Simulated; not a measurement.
# V2O6Ba2, r2SCAN: a self-consistent calculation at fixed positions

Program: an electronic-structure code (development build), plane waves with its own PAW datasets. The cell is a known structure type with other elements put in, at an estimated volume. It was generated, and needn't be a real material.

## Input

Lengths are in Å, energies in eV and positions fractional. Keys for the starting density, mixing and convergence are left out.

```yaml
crystal:
  lattice:
    - [3.84641602, 0.0, 0.0]
    - [0.0, 3.84641602, 0.0]
    - [0.0, 0.0, 7.69283203]
  atoms:
    - { symbol: V, position: [0.0, 0.0, 0.0], spin: 1.0 }
    - { symbol: V, position: [0.0, 0.0, 0.5], spin: 1.0 }
    - { symbol: O, position: [0.5, 0.0, 0.0] }
    - { symbol: O, position: [0.5, 0.0, 0.5] }
    - { symbol: O, position: [0.0, 0.5, 0.0] }
    - { symbol: O, position: [0.0, 0.5, 0.5] }
    - { symbol: O, position: [0.0, 0.0, 0.25] }
    - { symbol: O, position: [0.0, 0.0, 0.75] }
    - { symbol: Ba, position: [0.5, 0.5, 0.25] }
    - { symbol: Ba, position: [0.5, 0.5, 0.75] }
kpoints:
  mp_grid: { grid: [5, 5, 3], shift: [0.0, 0.0, 0.5] }
magnetization:
  spin_polarized: true
scf:
  occupations: { method: fermi_dirac, width: 0.0271 }
  lower_state_search: "off"
hamiltonian:
  pseudopotentials: { kind: paw }
  xc: r2scan
basis:
  ecutwfc: 500
```

## Result

- Free energy: -21188.1803 eV per cell, -2118.8180 eV per atom (its zero depends on the PAW datasets)
- Energy extrapolated to zero smearing: -21188.1780 eV per cell
- Valence electrons: 82
- k-points at the start of the run: 12
- Spin: collinear
- Total spin moment of the cell: about 2.0 μB

Electrons near each atom are the smooth valence density's integral over a sphere (radii in Å: V 1.40, O 0.95, Ba 1.40). The spheres may overlap, only waves up to 11 Å⁻¹ are summed, and the values aren't ionic charges. The spin moments are the program's own, from other spheres that don't overlap.

| Atom | Electrons | Spin moment, μB |
|---|---|---|
| V 1 | 13.46 | 0.83 |
| V 2 | 13.46 | 0.83 |
| O 3 | 5.79 | -0.03 |
| O 4 | 5.79 | -0.03 |
| O 5 | 5.79 | -0.03 |
| O 6 | 5.79 | -0.03 |
| O 7 | 5.79 | -0.03 |
| O 8 | 5.79 | -0.03 |
| Ba 9 | 7.53 | 0.00 |
| Ba 10 | 7.53 | 0.00 |

Long-wave Fourier components of the smooth valence density, as its integral over the cell times exp(-iG·r), in electrons:

| h k l | d, Å | Re | Im |
|---|---|---|---|
| 0 1 0 | 3.846 | 19.1 | 0.00 |
| 1 0 0 | 3.846 | 19.1 | 0.00 |
| 0 0 2 | 3.846 | 19.1 | 0.00 |
| 1 1 0 | 2.720 | 12.4 | 0.00 |
| 1 -1 0 | 2.720 | 12.4 | 0.00 |
| 0 1 2 | 2.720 | 12.4 | 0.00 |
| 0 1 -2 | 2.720 | 12.4 | 0.00 |
| 1 0 2 | 2.720 | 12.4 | 0.00 |
| 1 0 -2 | 2.720 | 12.4 | 0.00 |
| 1 1 2 | 2.221 | -11.4 | 0.00 |
| 1 1 -2 | 2.221 | -11.4 | 0.00 |
| 1 -1 2 | 2.221 | -11.4 | 0.00 |
| 1 -1 -2 | 2.221 | -11.4 | 0.00 |
| 0 2 0 | 1.923 | 29.5 | 0.00 |

This state isn't known to be the ground state.
